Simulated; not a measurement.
# V2F6K2, PBE +U: a self-consistent calculation at fixed positions

Program: an electronic-structure code (development build), plane waves with its own PAW datasets. The cell is a known structure type with other elements put in, at an estimated volume. It was generated, and needn't be a real material.

## Input

Lengths are in Å, energies in eV and positions fractional. Keys for the starting density, mixing and convergence are left out.

```yaml
crystal:
  lattice:
    - [0.0, 4.3423321, 4.3423321]
    - [4.3423321, 0.0, 4.3423321]
    - [4.3423321, 4.3423321, 0.0]
  atoms:
    - { symbol: V, position: [0.0, 0.0, 0.0], spin: 2.0 }
    - { symbol: V, position: [0.5, 0.5, 0.5], spin: -2.0 }
    - { symbol: F, position: [0.75, 0.25, 0.25] }
    - { symbol: F, position: [0.25, 0.75, 0.75] }
    - { symbol: F, position: [0.25, 0.75, 0.25] }
    - { symbol: F, position: [0.75, 0.25, 0.75] }
    - { symbol: F, position: [0.25, 0.25, 0.75] }
    - { symbol: F, position: [0.75, 0.75, 0.25] }
    - { symbol: K, position: [0.25, 0.25, 0.25] }
    - { symbol: K, position: [0.75, 0.75, 0.75] }
kpoints:
  mp_grid: { grid: [4, 4, 4], shift: [0.0, 0.0, 0.0] }
magnetization:
  spin_polarized: true
scf:
  occupations: { method: fermi_dirac }
hamiltonian:
  pseudopotentials: { kind: paw }
  xc: pbe
  hubbard:
    sites: [{ species: V, l: d, u_eff: 4.79 }]
    projectors: all-electron-ortho-atomic
basis:
  ecutwfc: 420
```

## Result

- Free energy: -13757.8022 eV per cell, -1375.7802 eV per atom (its zero depends on the PAW datasets)
- Energy extrapolated to zero smearing: -13757.8022 eV per cell
- Valence electrons: 86
- k-points at the start of the run: 8
- Spin: collinear
- Total spin moment of the cell: about 0.0 μB

Electrons near each atom are the smooth valence density's integral over a sphere (radii in Å: V 1.40, F 0.96, K 1.40). The spheres may overlap, only waves up to 11 Å⁻¹ are summed, and the values aren't ionic charges. The spin moments are the program's own, from other spheres that don't overlap.

| Atom | Electrons | Spin moment, μB |
|---|---|---|
| V 1 | 11.86 | 2.35 |
| V 2 | 11.86 | -2.35 |
| F 3 | 6.71 | 0.00 |
| F 4 | 6.71 | 0.00 |
| F 5 | 6.71 | 0.00 |
| F 6 | 6.71 | 0.00 |
| F 7 | 6.71 | 0.00 |
| F 8 | 6.71 | 0.00 |
| K 9 | 7.79 | 0.00 |
| K 10 | 7.79 | 0.00 |

Long-wave Fourier components of the smooth valence density, as its integral over the cell times exp(-iG·r), in electrons:

| h k l | d, Å | Re | Im |
|---|---|---|---|
| 0 1 1 | 4.342 | 19.8 | 0.00 |
| 1 0 1 | 4.342 | 19.8 | 0.00 |
| 1 1 0 | 4.342 | 19.8 | 0.00 |
| 0 1 -1 | 3.071 | 16.0 | 0.00 |
| 1 0 -1 | 3.071 | 16.0 | 0.00 |
| 1 1 2 | 3.071 | 16.0 | 0.00 |
| 1 2 1 | 3.071 | 16.0 | 0.00 |
| 1 -1 0 | 3.071 | 16.0 | 0.00 |
| 2 1 1 | 3.071 | 16.0 | 0.00 |
| 0 2 0 | 2.507 | -23.3 | 0.00 |
| 2 0 0 | 2.507 | -23.3 | 0.00 |
| 0 0 2 | 2.507 | -23.3 | 0.00 |
| 2 2 2 | 2.507 | -23.3 | 0.00 |
| 0 2 2 | 2.171 | 45.6 | 0.00 |

This state isn't known to be the ground state.
